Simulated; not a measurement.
# Cr2O2Br2, r2SCAN +U: a self-consistent calculation at fixed positions

Program: an electronic-structure code (development build), plane waves with its own PAW datasets. The cell matches entry 1534386 of the Crystallography Open Database, at 0.989 times its volume per atom.

## Input

Lengths are in Å, energies in eV and positions fractional. Keys for the starting density, mixing and convergence are left out.

```yaml
crystal:
  lattice:
    - [3.8491463, 0.0, 0.0]
    - [0.0, 3.22040922, 0.0]
    - [0.0, 0.0, 8.33001891]
  atoms:
    - { symbol: Cr, position: [0.25, 0.25, 0.102] }
    - { symbol: Cr, position: [0.75, 0.75, 0.898] }
    - { symbol: O, position: [0.25, 0.75, 0.965] }
    - { symbol: O, position: [0.75, 0.25, 0.035] }
    - { symbol: Br, position: [0.25, 0.75, 0.32] }
    - { symbol: Br, position: [0.75, 0.25, 0.68] }
kpoints:
  mp_grid: { grid: [5, 6, 2], shift: [0.5, 0.5, 0.5] }
magnetization:
  spin_polarized: true
scf:
  occupations: { method: methfessel_paxton, width: 0.186 }
hamiltonian:
  pseudopotentials: { kind: paw }
  xc: r2scan
  hubbard:
    projectors: all-electron-ortho-atomic
    sites: [{ species: Cr, l: d, u_eff: 5.96 }]
basis:
  ecutwfc: 500
```

## Result

- Free energy: -13487.2327 eV per cell, -2247.8721 eV per atom (its zero depends on the PAW datasets)
- Energy extrapolated to zero smearing: -13487.2327 eV per cell
- Valence electrons: 54
- k-points at the start of the run: 9
- Spin: collinear
- Total spin moment of the cell: about 6.0 μB

Electrons near each atom are the smooth valence density's integral over a sphere (radii in Å: Cr 1.40, O 0.95, Br 1.40). The spheres may overlap, only waves up to 11 Å⁻¹ are summed, and the values aren't ionic charges. The spin moments are the program's own, from other spheres that don't overlap.

| Atom | Electrons | Spin moment, μB |
|---|---|---|
| Cr 1 | 13.78 | 2.56 |
| Cr 2 | 13.78 | 2.56 |
| O 3 | 5.86 | -0.07 |
| O 4 | 5.86 | -0.07 |
| Br 5 | 6.24 | -0.06 |
| Br 6 | 6.24 | -0.06 |

Long-wave Fourier components of the smooth valence density, as its integral over the cell times exp(-iG·r), in electrons:

| h k l | d, Å | Re | Im |
|---|---|---|---|
| 0 0 1 | 8.330 | 26.8 | 0.00 |
| 0 0 2 | 4.165 | 9.89 | 0.00 |
| 1 0 1 | 3.494 | -16.5 | 0.00 |
| 1 0 -1 | 3.494 | 16.5 | 0.00 |
| 0 1 1 | 3.004 | -7.72 | 0.00 |
| 0 1 -1 | 3.004 | 7.72 | 0.00 |
| 1 0 2 | 2.827 | -9.52 | 0.00 |
| 1 0 -2 | 2.827 | 9.52 | 0.00 |
| 0 0 3 | 2.777 | 5.54 | 0.00 |
| 0 1 2 | 2.548 | -22.3 | 0.00 |
| 0 1 -2 | 2.548 | 22.3 | 0.00 |
| 1 1 0 | 2.470 | -4.61 | 0.00 |
| 1 -1 0 | 2.470 | 4.61 | 0.00 |
| 1 1 1 | 2.368 | -6.45 | 0.00 |

This state isn't known to be the ground state.
